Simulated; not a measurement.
# Sn2Zr6, PBE: a self-consistent calculation at fixed positions

Program: an electronic-structure code (development build), plane waves with its own PAW datasets. The cell is strained, with displaced atoms. It was generated, and needn't be a real material.

## Input

Lengths are in Å, energies in eV and positions fractional. Keys for the starting density, mixing and convergence are left out.

```yaml
crystal:
  lattice:
    - [5.611767, 0.025472, -0.031833]
    - [0.025472, 5.65692, -0.009872]
    - [-0.031833, -0.009872, 5.688984]
  atoms:
    - { symbol: Sn, position: [0.010974, 0.988221, 0.983206] }
    - { symbol: Sn, position: [0.494887, 0.488559, 0.504594] }
    - { symbol: Zr, position: [0.264786, 0.9927, 0.487794] }
    - { symbol: Zr, position: [0.50808, 0.756015, 0.978913] }
    - { symbol: Zr, position: [0.770344, 0.006091, 0.487508] }
    - { symbol: Zr, position: [0.496302, 0.252389, 0.006875] }
    - { symbol: Zr, position: [0.982533, 0.50788, 0.720487] }
    - { symbol: Zr, position: [0.985047, 0.508406, 0.252829] }
kpoints:
  mp_grid: { grid: [3, 3, 3], shift: [0.0, 0.5, 0.0] }
magnetization:
  spin_polarized: false
scf:
  occupations: { method: fermi_dirac }
  lower_state_search: "off"
hamiltonian:
  pseudopotentials: { kind: paw }
  xc: pbe
basis:
  ecutwfc: 420
```

## Result

- Free energy: -37154.1465 eV per cell, -4644.2683 eV per atom (its zero depends on the PAW datasets)
- Energy extrapolated to zero smearing: -37153.9583 eV per cell
- Valence electrons: 100
- k-points at the start of the run: 14
- Spin: not polarised

Electrons near each atom are the smooth valence density's integral over a sphere (radii in Å: Sn 1.40, Zr 1.40). The spheres may overlap, only waves up to 11 Å⁻¹ are summed, and the values aren't ionic charges.

| Atom | Electrons |
|---|---|
| Sn 1 | 12.41 |
| Sn 2 | 12.44 |
| Zr 3 | 10.11 |
| Zr 4 | 10.10 |
| Zr 5 | 10.13 |
| Zr 6 | 10.08 |
| Zr 7 | 10.13 |
| Zr 8 | 10.11 |

Long-wave Fourier components of the smooth valence density, as its integral over the cell times exp(-iG·r), in electrons:

| h k l | d, Å | Re | Im |
|---|---|---|---|
| 0 0 1 | 5.689 | -2.07 | 0.79 |
| 0 1 0 | 5.657 | 0.23 | 1.09 |
| 1 0 0 | 5.611 | 0.24 | 1.01 |
| 0 1 -1 | 4.018 | 7.55 | 1.56 |
| 1 0 -1 | 4.018 | 2.62 | -0.20 |
| 0 1 1 | 4.004 | 4.71 | 0.99 |
| 1 1 0 | 4.002 | 4.54 | 0.23 |
| 1 0 1 | 3.973 | 2.49 | -0.40 |
| 1 -1 0 | 3.966 | 4.49 | -4.19 |
| 1 1 -1 | 3.289 | -1.33 | -1.82 |
| 1 -1 -1 | 3.262 | 2.74 | -2.09 |
| 1 1 1 | 3.257 | 1.15 | 0.51 |
| 1 -1 1 | 3.245 | 0.90 | 0.54 |
| 0 0 2 | 2.844 | 26.7 | 2.10 |

This state isn't known to be the ground state.
